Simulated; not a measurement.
# Zr3TaO6, a composed functional: a self-consistent calculation at fixed positions

Program: an electronic-structure code (development build), plane waves with its own PAW datasets. The cell is a known structure type with other elements put in, at an estimated volume. It was generated, and needn't be a real material.

## Input

Lengths are in Å, energies in eV and positions fractional. Keys for the starting density, mixing and convergence are left out.

```yaml
crystal:
  lattice:
    - [0.0, 3.747855, 3.747855]
    - [3.747855, 0.0, 3.747855]
    - [3.747855, 3.747855, 0.0]
  atoms:
    - { symbol: Zr, position: [0.5, 0.5, 0.5] }
    - { symbol: Ta, position: [0.0, 0.0, 0.0] }
    - { symbol: O, position: [0.75, 0.25, 0.25] }
    - { symbol: O, position: [0.25, 0.75, 0.25] }
    - { symbol: O, position: [0.25, 0.75, 0.75] }
    - { symbol: O, position: [0.75, 0.25, 0.75] }
    - { symbol: O, position: [0.25, 0.25, 0.75] }
    - { symbol: O, position: [0.75, 0.75, 0.25] }
    - { symbol: Zr, position: [0.25, 0.25, 0.25] }
    - { symbol: Zr, position: [0.75, 0.75, 0.75] }
kpoints:
  mp_grid: { grid: [4, 4, 4], shift: [0.0, 0.0, 0.0] }
magnetization:
  spin_polarized: false
scf:
  occupations: { method: fermi_dirac, width: 0.0226 }
  lower_state_search: "off"
hamiltonian:
  pseudopotentials: { kind: paw }
  xc:
    exchange: { pbe: { weight: 1.0, kappa: 1.011, mu: 0.2565 } }
    correlation: { pbe: { weight: 1.0, beta: 0.0429 } }
basis:
  ecutwfc: 420
```

## Result

- Free energy: -26100.3822 eV per cell, -2610.0382 eV per atom (its zero depends on the PAW datasets)
- Energy extrapolated to zero smearing: -26100.3669 eV per cell
- Valence electrons: 85
- k-points at the start of the run: 8
- Spin: not polarised

Electrons near each atom are the smooth valence density's integral over a sphere (radii in Å: Zr 1.40, Ta 1.40, O 0.95). The spheres may overlap, only waves up to 11 Å⁻¹ are summed, and the values aren't ionic charges.

| Atom | Electrons |
|---|---|
| Zr 1 | 12.47 |
| Ta 2 | 13.36 |
| O 3 | 5.97 |
| O 4 | 5.97 |
| O 5 | 5.97 |
| O 6 | 5.97 |
| O 7 | 5.97 |
| O 8 | 5.97 |
| Zr 9 | 9.98 |
| Zr 10 | 9.98 |

Long-wave Fourier components of the smooth valence density, as its integral over the cell times exp(-iG·r), in electrons:

| h k l | d, Å | Re | Im |
|---|---|---|---|
| 0 0 1 | 4.328 | 0.73 | 0.00 |
| 0 1 0 | 4.328 | 0.73 | 0.00 |
| 1 0 0 | 4.328 | 0.73 | 0.00 |
| 1 1 1 | 4.328 | 0.73 | 0.00 |
| 0 1 1 | 3.748 | 10.9 | 0.00 |
| 1 0 1 | 3.748 | 10.9 | 0.00 |
| 1 1 0 | 3.748 | 10.9 | 0.00 |
| 1 2 1 | 2.650 | 12.8 | 0.00 |
| 2 1 1 | 2.650 | 12.8 | 0.00 |
| 0 1 -1 | 2.650 | 12.8 | 0.00 |
| 1 0 -1 | 2.650 | 12.8 | 0.00 |
| 1 1 2 | 2.650 | 12.8 | 0.00 |
| 1 -1 0 | 2.650 | 12.8 | 0.00 |
| 0 1 2 | 2.260 | 0.37 | 0.00 |

This state isn't known to be the ground state.
